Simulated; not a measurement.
# NiBr2, PBE0 with spin-orbit coupling: a self-consistent calculation at fixed positions

Program: an electronic-structure code (development build), plane waves with its own PAW datasets. The cell is a known structure type with other elements put in, then strained and with its atoms displaced. It was generated, and needn't be a real material.

## Input

Lengths are in Å, energies in eV and positions fractional. Keys for the starting density, mixing and convergence are left out.

```yaml
crystal:
  lattice:
    - [3.696018, -0.096405, -0.069995]
    - [-1.931498, 3.440332, 0.008728]
    - [-0.058497, -2.310887, 6.148223]
  atoms:
    - { symbol: Ni, position: [0.995885, 0.998993, 0.003856], spin: 2, spin_axis: [-0.00891, -0.35182, 0.93603] }
    - { symbol: Br, position: [0.282374, 0.515762, 0.766183] }
    - { symbol: Br, position: [0.810341, 0.535031, 0.239462] }
kpoints:
  mp_grid: { grid: [6, 6, 3], shift: [0, 0, 0] }
magnetization:
  noncollinear: true
  spin_orbit: true
scf:
  occupations: { method: gaussian, width: 0.2389 }
hamiltonian:
  pseudopotentials: { kind: paw_fr }
  xc: pbe0
basis:
  ecutwfc: 420
```

## Result

- Free energy: -11408.6851 eV per cell, -3802.8950 eV per atom (its zero depends on the PAW datasets)
- Energy extrapolated to zero smearing: -11408.6851 eV per cell
- Valence electrons: 32
- k-points at the start of the run: 108
- Spin: spinor wavefunctions
- Total spin moment of the cell: about (0.0, -0.7, 1.9) μB

Electrons near each atom are the smooth valence density's integral over a sphere (radii in Å: Ni 1.38, Br 1.40). The spheres may overlap, only waves up to 11 Å⁻¹ are summed, and the values aren't ionic charges. The spin moments are the program's own, under a smooth weight round each atom that overlaps its neighbours', so an atom can show some of a neighbour's spin and they needn't add up to the total.

| Atom | Electrons | Spin moment (x, y, z), μB |
|---|---|---|
| Ni 1 | 16.98 | -0.01, -0.56, 1.50 |
| Br 2 | 6.11 | 0.00, -0.04, 0.12 |
| Br 3 | 6.11 | 0.00, -0.04, 0.12 |

Long-wave Fourier components of the smooth valence density, as the integral over the cell of the density times exp(-iG·r), in electrons:

| h k l | d, Å | Re | Im |
|---|---|---|---|
| 0 0 1 | 6.127 | 17.4 | -0.41 |
| 0 1 -1 | 3.343 | 13.1 | 0.57 |
| 1 -1 0 | 3.275 | 13.7 | 0.30 |
| 0 1 0 | 3.162 | 7.53 | 1.11 |
| 1 0 0 | 3.106 | 14.1 | 0.21 |
| 1 -1 1 | 3.091 | 7.65 | 0.85 |
| 0 0 2 | 3.063 | 7.76 | -0.45 |
| 1 0 -1 | 3.038 | 7.95 | 2.27 |
| 0 1 -2 | 2.750 | 17.4 | 0.15 |
| 1 -1 -1 | 2.721 | 17.3 | 0.05 |
| 1 0 1 | 2.563 | 16.2 | -1.16 |
| 0 1 1 | 2.470 | 12.0 | -0.17 |
| 1 0 -2 | 2.452 | 11.1 | 1.17 |
| 1 -1 2 | 2.430 | 11.4 | -0.24 |

This state isn't known to be the ground state.
